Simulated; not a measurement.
# Hg2Br2Se2, a composed functional: a self-consistent calculation at fixed positions

Program: an electronic-structure code (development build), plane waves with its own PAW datasets. The cell is a known structure type with other elements put in, at an estimated volume. It was generated, and needn't be a real material.

## Input

Lengths are in Å, energies in eV and positions fractional. Keys for the starting density, mixing and convergence are left out.

```yaml
crystal:
  lattice:
    - [6.392402, 0.0, 0.0]
    - [0.0, 4.38131, 0.0]
    - [-0.207676, 0.0, 8.9449]
  atoms:
    - { symbol: Hg, position: [0.049, 0.25, 0.202] }
    - { symbol: Hg, position: [0.951, 0.75, 0.798] }
    - { symbol: Br, position: [0.737, 0.25, 0.027] }
    - { symbol: Br, position: [0.263, 0.75, 0.973] }
    - { symbol: Se, position: [0.351, 0.25, 0.364] }
    - { symbol: Se, position: [0.649, 0.75, 0.636] }
kpoints:
  mp_grid: { grid: [2, 3, 1], shift: [0, 0, 0] }
magnetization:
  spin_polarized: false
scf:
  occupations: { method: fermi_dirac }
hamiltonian:
  pseudopotentials: { kind: paw }
  xc:
    exchange: pbe
    correlation: pbe
    exx: { coeff: 0.114, omega: 0.244 }
basis:
  ecutwfc: 420
```

## Result

The hybrid ran on the mesh above. Its free energy and density were then corrected to a 3×4×2 mesh, by adding the change that a PBE run showed between the two meshes.

- Free energy: -44136.3965 eV per cell, -7356.0661 eV per atom (its zero depends on the PAW datasets)
- Valence electrons: 86
- k-points at the start of the run: 4
- Spin: not polarised

Electrons near each atom are the smooth valence density's integral over a sphere (radii in Å: Hg 1.40, Br 1.40, Se 1.40). The spheres may overlap, only waves up to 11 Å⁻¹ are summed, and the values aren't ionic charges.

| Atom | Electrons |
|---|---|
| Hg 1 | 18.59 |
| Hg 2 | 18.59 |
| Br 3 | 6.04 |
| Br 4 | 6.04 |
| Se 5 | 14.78 |
| Se 6 | 14.78 |

Long-wave Fourier components of the smooth valence density, as its integral over the cell times exp(-iG·r), in electrons:

| h k l | d, Å | Re | Im |
|---|---|---|---|
| 0 0 1 | 8.945 | 3.71 | 0.00 |
| 1 0 0 | 6.391 | 15.5 | 0.00 |
| 1 0 -1 | 5.258 | 44.2 | 0.00 |
| 1 0 1 | 5.144 | -5.37 | 0.00 |
| 0 0 2 | 4.472 | -20.8 | 0.00 |
| 0 1 1 | 3.935 | -48.8 | 0.00 |
| 0 1 -1 | 3.935 | 48.8 | 0.00 |
| 1 0 -2 | 3.705 | -38.2 | 0.00 |
| 1 0 2 | 3.625 | -3.85 | 0.00 |
| 1 1 0 | 3.614 | -20.5 | 0.00 |
| 1 -1 0 | 3.614 | 20.5 | 0.00 |
| 1 1 -1 | 3.366 | 30.8 | 0.00 |
| 1 -1 -1 | 3.366 | -30.8 | 0.00 |
| 1 1 1 | 3.335 | 2.20 | 0.00 |

This state isn't known to be the ground state.
